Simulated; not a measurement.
# Ag8Se4, a composed functional: a self-consistent calculation at fixed positions

Program: an electronic-structure code (development build), plane waves with its own PAW datasets. The cell is a slab in vacuum. It was generated, and needn't be a real material.

## Input

Lengths are in Å, energies in eV and positions fractional. Keys for the starting density, mixing and convergence are left out.

```yaml
crystal:
  lattice:
    - [4.30093, 0.0, 0.0]
    - [0.35102, 7.880495, 0.0]
    - [0.0, 0.0, 23.50406649]
  atoms:
    - { symbol: Ag, position: [0.114102, 0.213987, 0.43965497] }
    - { symbol: Ag, position: [0.605719, 0.139484, 0.36163955] }
    - { symbol: Ag, position: [0.826107, 0.480829, 0.50928132] }
    - { symbol: Ag, position: [0.2395, 0.602744, 0.60574013] }
    - { symbol: Ag, position: [0.677513, 0.336516, 0.63836045] }
    - { symbol: Ag, position: [0.269912, 0.684813, 0.50203782] }
    - { symbol: Ag, position: [0.118424, 0.026016, 0.63223506] }
    - { symbol: Ag, position: [0.563483, 0.069745, 0.48766285] }
    - { symbol: Se, position: [0.112399, 0.92518, 0.39463281] }
    - { symbol: Se, position: [0.668457, 0.461272, 0.40923835] }
    - { symbol: Se, position: [0.763412, 0.755791, 0.54977683] }
    - { symbol: Se, position: [0.291723, 0.236956, 0.54288676] }
kpoints:
  mp_grid: { grid: [4, 3, 1], shift: [0.0, 0.0, 0.0] }
magnetization:
  spin_polarized: false
scf:
  occupations: { method: fermi_dirac, width: 0.0221 }
  lower_state_search: "off"
hamiltonian:
  pseudopotentials: { kind: paw }
  xc: { exchange: { pbe: 0.58, rpw86: 0.42 }, correlation: pbe }
efield:
  axis: 3
  dipole_correction: true
basis:
  ecutwfc: 420
```

## Result

- Free energy: -82805.8083 eV per cell, -6900.4840 eV per atom (its zero depends on the PAW datasets)
- Energy extrapolated to zero smearing: -82805.8023 eV per cell
- Valence electrons: 216
- k-points at the start of the run: 7
- Spin: not polarised

Electrons near each atom are the smooth valence density's integral over a sphere (radii in Å: Ag 1.40, Se 1.40). The spheres may overlap, only waves up to 11 Å⁻¹ are summed, and the values aren't ionic charges.

| Atom | Electrons |
|---|---|
| Ag 1 | 18.26 |
| Ag 2 | 17.90 |
| Ag 3 | 18.30 |
| Ag 4 | 18.00 |
| Ag 5 | 17.83 |
| Ag 6 | 18.25 |
| Ag 7 | 17.80 |
| Ag 8 | 18.32 |
| Se 9 | 14.83 |
| Se 10 | 14.88 |
| Se 11 | 15.20 |
| Se 12 | 15.28 |

Long-wave Fourier components of the smooth valence density, as the integral over the cell of the density times exp(-iG·r), in electrons:

| h k l | d, Å | Re | Im |
|---|---|---|---|
| 0 0 1 | 23.504 | -182 | 9.19 |
| 0 0 2 | 11.752 | 101 | -11.2 |
| 0 1 0 | 7.880 | 1.37 | -28.4 |
| 0 0 3 | 7.835 | -19.0 | 4.84 |
| 0 1 1 | 7.472 | -5.66 | 4.18 |
| 0 1 -1 | 7.472 | 11.5 | 34.3 |
| 0 1 2 | 6.545 | 4.36 | 23.3 |
| 0 1 -2 | 6.545 | -28.4 | -21.0 |
| 0 0 4 | 5.876 | -24.0 | 3.83 |
| 0 1 3 | 5.556 | -4.03 | -36.0 |
| 0 1 -3 | 5.556 | 40.1 | 1.28 |
| 0 1 4 | 4.711 | 8.61 | 27.4 |
| 0 1 -4 | 4.711 | -38.9 | 9.59 |
| 0 0 5 | 4.701 | 18.1 | -6.68 |

This state isn't known to be the ground state.
